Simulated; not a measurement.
# Rb2NaCrF6, LDA +U: a self-consistent calculation at fixed positions

Program: an electronic-structure code (development build), plane waves with its own PAW datasets. The cell is strained, with displaced atoms. It was generated, and needn't be a real material.

## Input

Lengths are in Å, energies in eV and positions fractional. Keys for the starting density, mixing and convergence are left out.

```yaml
crystal:
  lattice:
    - [0.071049, 4.191777, 4.201701]
    - [4.354533, -0.03869, 4.311439]
    - [4.337359, 4.284341, -0.021515]
  atoms:
    - { symbol: Rb, position: [0.243337, 0.265951, 0.236796] }
    - { symbol: Rb, position: [0.748444, 0.741085, 0.754278] }
    - { symbol: Na, position: [0.49674, 0.488232, 0.511154] }
    - { symbol: Cr, position: [0.000928, 0.997838, 0.005696] }
    - { symbol: F, position: [0.780139, 0.225801, 0.236899] }
    - { symbol: F, position: [0.221036, 0.772849, 0.229001] }
    - { symbol: F, position: [0.237907, 0.781579, 0.752144] }
    - { symbol: F, position: [0.767161, 0.231757, 0.74867] }
    - { symbol: F, position: [0.258798, 0.211669, 0.75901] }
    - { symbol: F, position: [0.755157, 0.787008, 0.230831] }
kpoints:
  mp_grid: { grid: [4, 4, 4], shift: [0.5, 0.0, 0.5] }
magnetization:
  spin_polarized: true
scf:
  occupations: { method: fermi_dirac }
hamiltonian:
  pseudopotentials: { kind: paw }
  xc: lda
  hubbard:
    projectors: atomic
    sites: [{ species: Cr, l: d, u_eff: 2.75 }]
    double_counting: amf
basis:
  ecutwfc: 420
```

## Result

- Free energy: -15905.1888 eV per cell, -1590.5189 eV per atom (its zero depends on the PAW datasets)
- Energy extrapolated to zero smearing: -15905.1888 eV per cell
- Valence electrons: 83
- k-points at the start of the run: 32
- Spin: collinear
- Total spin moment of the cell: about 3.0 μB

Electrons near each atom are the smooth valence density's integral over a sphere (radii in Å: Rb 1.40, Na 1.40, Cr 1.40, F 0.96). The spheres may overlap, only waves up to 11 Å⁻¹ are summed, and the values aren't ionic charges. The spin moments are the program's own, from other spheres that don't overlap.

| Atom | Electrons | Spin moment, μB |
|---|---|---|
| Rb 1 | 7.44 | 0.00 |
| Rb 2 | 7.44 | 0.00 |
| Na 3 | 8.46 | 0.00 |
| Cr 4 | 13.75 | 2.25 |
| F 5 | 6.67 | 0.03 |
| F 6 | 6.69 | 0.04 |
| F 7 | 6.66 | 0.03 |
| F 8 | 6.66 | 0.02 |
| F 9 | 6.67 | 0.03 |
| F 10 | 6.67 | 0.04 |

Eigenvalues of the Hubbard occupation matrices (spin up; spin down):

- Cr 4 3d: 0.36 0.37 0.98 0.98 0.98; 0.19 0.19 0.20 0.35 0.36

Long-wave Fourier components of the smooth valence density, as the integral over the cell of the density times exp(-iG·r), in electrons:

| h k l | d, Å | Re | Im |
|---|---|---|---|
| 0 1 0 | 5.003 | 9.82 | -0.50 |
| 0 0 1 | 4.977 | 7.06 | 0.33 |
| 1 1 1 | 4.942 | 7.80 | -0.44 |
| 1 0 0 | 4.835 | 7.35 | -0.22 |
| 0 1 1 | 4.309 | 19.4 | 0.73 |
| 1 1 0 | 4.265 | 19.5 | 0.52 |
| 1 0 1 | 4.256 | 19.5 | -3.22 |
| 1 2 1 | 3.064 | 14.5 | 2.26 |
| 0 1 -1 | 3.060 | 14.0 | 1.60 |
| 1 1 2 | 3.048 | 13.7 | -1.81 |
| 1 -1 0 | 3.009 | 13.7 | -0.86 |
| 1 0 -1 | 3.000 | 13.4 | 2.32 |
| 2 1 1 | 2.967 | 13.4 | -1.49 |
| 1 2 2 | 2.610 | 1.71 | -0.41 |

This state isn't known to be the ground state.
